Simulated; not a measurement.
# Pt2Pb2, r2SCAN: a self-consistent calculation at fixed positions

Program: an electronic-structure code (development build), plane waves with its own PAW datasets. The cell is a known structure type with other elements put in, at an estimated volume. It was generated, and needn't be a real material.

## Input

Lengths are in Å, energies in eV and positions fractional. Keys for the starting density, mixing and convergence are left out.

```yaml
crystal:
  lattice:
    - [2.125244, 3.681028, 0.0]
    - [-2.125244, 3.681028, 0.0]
    - [0.0, 0.0, 5.623117]
  atoms:
    - { symbol: Pt, position: [0.0, 0.0, 0.0] }
    - { symbol: Pt, position: [0.0, 0.0, 0.5] }
    - { symbol: Pb, position: [0.33333, 0.33334, 0.25] }
    - { symbol: Pb, position: [0.66666, 0.66667, 0.75] }
kpoints:
  mp_grid: { grid: [5, 5, 3], shift: [0.0, 0.0, 0.0] }
magnetization:
  spin_polarized: false
scf:
  occupations: { method: fermi_dirac }
  lower_state_search: "off"
hamiltonian:
  pseudopotentials: { kind: paw }
  xc: r2scan
basis:
  ecutwfc: 500
```

## Result

- Free energy: -48916.5820 eV per cell, -12229.1455 eV per atom (its zero depends on the PAW datasets)
- Energy extrapolated to zero smearing: -48916.5679 eV per cell
- Valence electrons: 64
- k-points at the start of the run: 10
- Spin: not polarised

Electrons near each atom are the smooth valence density's integral over a sphere (radii in Å: Pt 1.40, Pb 1.40). The spheres may overlap, only waves up to 11 Å⁻¹ are summed, and the values aren't ionic charges.

| Atom | Electrons |
|---|---|
| Pt 1 | 17.07 |
| Pt 2 | 17.07 |
| Pb 3 | 12.11 |
| Pb 4 | 12.11 |

Long-wave Fourier components of the smooth valence density, as its integral over the cell times exp(-iG·r), in electrons:

| h k l | d, Å | Re | Im |
|---|---|---|---|
| 0 1 0 | 3.681 | 16.6 | 0.00 |
| 1 1 0 | 3.681 | 16.6 | 0.00 |
| 1 0 0 | 3.681 | 16.6 | 0.00 |
| 0 1 1 | 3.080 | -13.3 | 0.00 |
| 0 1 -1 | 3.080 | 13.3 | 0.00 |
| 1 1 1 | 3.080 | 13.3 | 0.00 |
| 1 1 -1 | 3.080 | -13.3 | 0.00 |
| 1 0 1 | 3.080 | -13.3 | 0.00 |
| 1 0 -1 | 3.080 | 13.3 | 0.00 |
| 0 0 2 | 2.812 | 6.53 | 0.00 |
| 0 1 2 | 2.234 | 20.5 | 0.00 |
| 0 1 -2 | 2.234 | 20.5 | 0.00 |
| 1 1 2 | 2.234 | 20.5 | 0.00 |
| 1 1 -2 | 2.234 | 20.5 | 0.00 |

This state isn't known to be the ground state.
